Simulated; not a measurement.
# Se4Au3Ir, PBE: a self-consistent calculation at fixed positions

Program: an electronic-structure code (development build), plane waves with its own PAW datasets. The cell is a crystal's, with a point defect. It was generated, and needn't be a real material.

## Input

Lengths are in Å, energies in eV and positions fractional. Keys for the starting density, mixing and convergence are left out.

```yaml
crystal:
  lattice:
    - [2.112949, 3.466788, -5.458451]
    - [-2.065686, 3.536712, 0.064351]
    - [2.022567, 3.609028, 5.518066]
  atoms:
    - { symbol: Se, position: [0.011118, 0.335449, 0.27613] }
    - { symbol: Se, position: [0.52675, 0.363257, 0.78989] }
    - { symbol: Se, position: [0.468086, 0.640862, 0.203825] }
    - { symbol: Se, position: [0.967782, 0.661221, 0.725415] }
    - { symbol: Au, position: [0.972042, 0.009037, 0.965245] }
    - { symbol: Au, position: [0.475134, 0.021349, 0.496427] }
    - { symbol: Ir, position: [0.266685, 0.996781, 0.74047] }
    - { symbol: Au, position: [0.740203, 0.000349, 0.252676] }
kpoints:
  mp_grid: { grid: [3, 5, 3], shift: [0.5, 0.5, 0.0] }
magnetization:
  spin_polarized: false
scf:
  occupations: { method: fermi_dirac }
  lower_state_search: "off"
hamiltonian:
  pseudopotentials: { kind: paw }
  xc: pbe
basis:
  ecutwfc: 420
```

## Result

- Free energy: -73257.6741 eV per cell, -9157.2093 eV per atom (its zero depends on the PAW datasets)
- Energy extrapolated to zero smearing: -73257.6012 eV per cell
- Valence electrons: 138
- k-points at the start of the run: 23
- Spin: not polarised

Electrons near each atom are the smooth valence density's integral over a sphere (radii in Å: Se 1.40, Au 1.40, Ir 1.40). The spheres may overlap, only waves up to 11 Å⁻¹ are summed, and the values aren't ionic charges.

| Atom | Electrons |
|---|---|
| Se 1 | 14.93 |
| Se 2 | 15.04 |
| Se 3 | 14.93 |
| Se 4 | 14.99 |
| Au 5 | 17.90 |
| Au 6 | 17.96 |
| Ir 7 | 15.87 |
| Au 8 | 17.92 |

Long-wave Fourier components of the smooth valence density, as its integral over the cell times exp(-iG·r), in electrons:

| h k l | d, Å | Re | Im |
|---|---|---|---|
| 1 0 0 | 5.987 | -2.46 | 3.68 |
| 0 0 1 | 5.981 | 1.52 | 1.44 |
| 1 0 -1 | 5.486 | -1.05 | 2.51 |
| 0 1 1 | 3.875 | -6.18 | 1.92 |
| 1 1 0 | 3.797 | 1.56 | 2.07 |
| 1 0 1 | 3.570 | 32.8 | 6.75 |
| 0 1 0 | 3.567 | 23.5 | -2.24 |
| 1 1 1 | 3.536 | 25.0 | 3.89 |
| 2 0 -1 | 3.257 | 5.35 | -3.68 |
| 1 0 -2 | 3.254 | 2.22 | -8.82 |
| 1 -1 -1 | 3.029 | -32.1 | 2.96 |
| 0 1 2 | 3.009 | 38.0 | 2.87 |
| 2 0 0 | 2.994 | 41.5 | 11.7 |
| 0 0 2 | 2.991 | -38.2 | 4.11 |

This state isn't known to be the ground state.
